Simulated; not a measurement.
# CHO, r2SCAN: a self-consistent calculation at fixed positions

Program: an electronic-structure code (development build), plane waves with its own PAW datasets. The system is an isolated atom, molecule or cluster in a periodic box.

## Input

Lengths are in Å, energies in eV and positions fractional. Keys for the starting density, mixing and convergence are left out.

```yaml
crystal:
  lattice:
    - [9.658104, 0.0, 0.0]
    - [0.0, 9.658104, 0.0]
    - [0.0, 0.0, 9.658104]
  atoms:
    - { symbol: C, position: [0.5, 0.5, 0.5], spin: 1.0 }
    - { symbol: H, position: [0.5, 0.5, 0.607552074] }
    - { symbol: O, position: [0.5, 0.5, 0.365363328] }
kpoints:
  mp_grid: { grid: [1, 1, 1], shift: [0.0, 0.0, 0.0] }
magnetization:
  spin_polarized: true
scf:
  occupations: { method: fermi_dirac, width: 0.0508 }
hamiltonian:
  pseudopotentials: { kind: paw }
  xc: r2scan
basis:
  ecutwfc: 500
```

## Result

- Free energy: -831.5332 eV per cell, -277.1777 eV per atom (its zero depends on the PAW datasets)
- Energy extrapolated to zero smearing: -831.5332 eV per cell
- Valence electrons: 11
- k-points at the start of the run: 1 (the crystal's symmetry wasn't imposed)
- Spin: collinear
- Total spin moment of the cell: about 1.0 μB

Electrons near each atom are the smooth valence density's integral over a sphere (radii in Å: C 1.06, H 0.66, O 0.95). The spheres may overlap, only waves up to 11 Å⁻¹ are summed, and the values aren't ionic charges. The spin moments are the program's own, from other spheres that don't overlap.

| Atom | Electrons | Spin moment, μB |
|---|---|---|
| C 1 | 4.33 | 0.15 |
| H 2 | 0.87 | -0.01 |
| O 3 | 5.72 | 0.16 |

Long-wave Fourier components of the smooth valence density, as its integral over the cell times exp(-iG·r), in electrons:

| h k l | d, Å | Re | Im |
|---|---|---|---|
| 0 0 1 | 9.658 | -8.32 | -4.01 |
| 0 1 0 | 9.658 | -10.5 | 0.00 |
| 1 0 0 | 9.658 | -10.5 | 0.00 |
| 0 1 1 | 6.829 | 7.90 | 3.87 |
| 0 1 -1 | 6.829 | 7.90 | -3.87 |
| 1 0 1 | 6.829 | 7.96 | 3.86 |
| 1 0 -1 | 6.829 | 7.96 | -3.86 |
| 1 1 0 | 6.829 | 10.0 | 0.00 |
| 1 -1 0 | 6.829 | 10.0 | 0.00 |
| 1 1 1 | 5.576 | -7.57 | -3.73 |
| 1 1 -1 | 5.576 | -7.57 | 3.73 |
| 1 -1 1 | 5.576 | -7.57 | -3.73 |
| 1 -1 -1 | 5.576 | -7.57 | 3.73 |
| 0 0 2 | 4.829 | 2.62 | 4.61 |

This state isn't known to be the ground state.
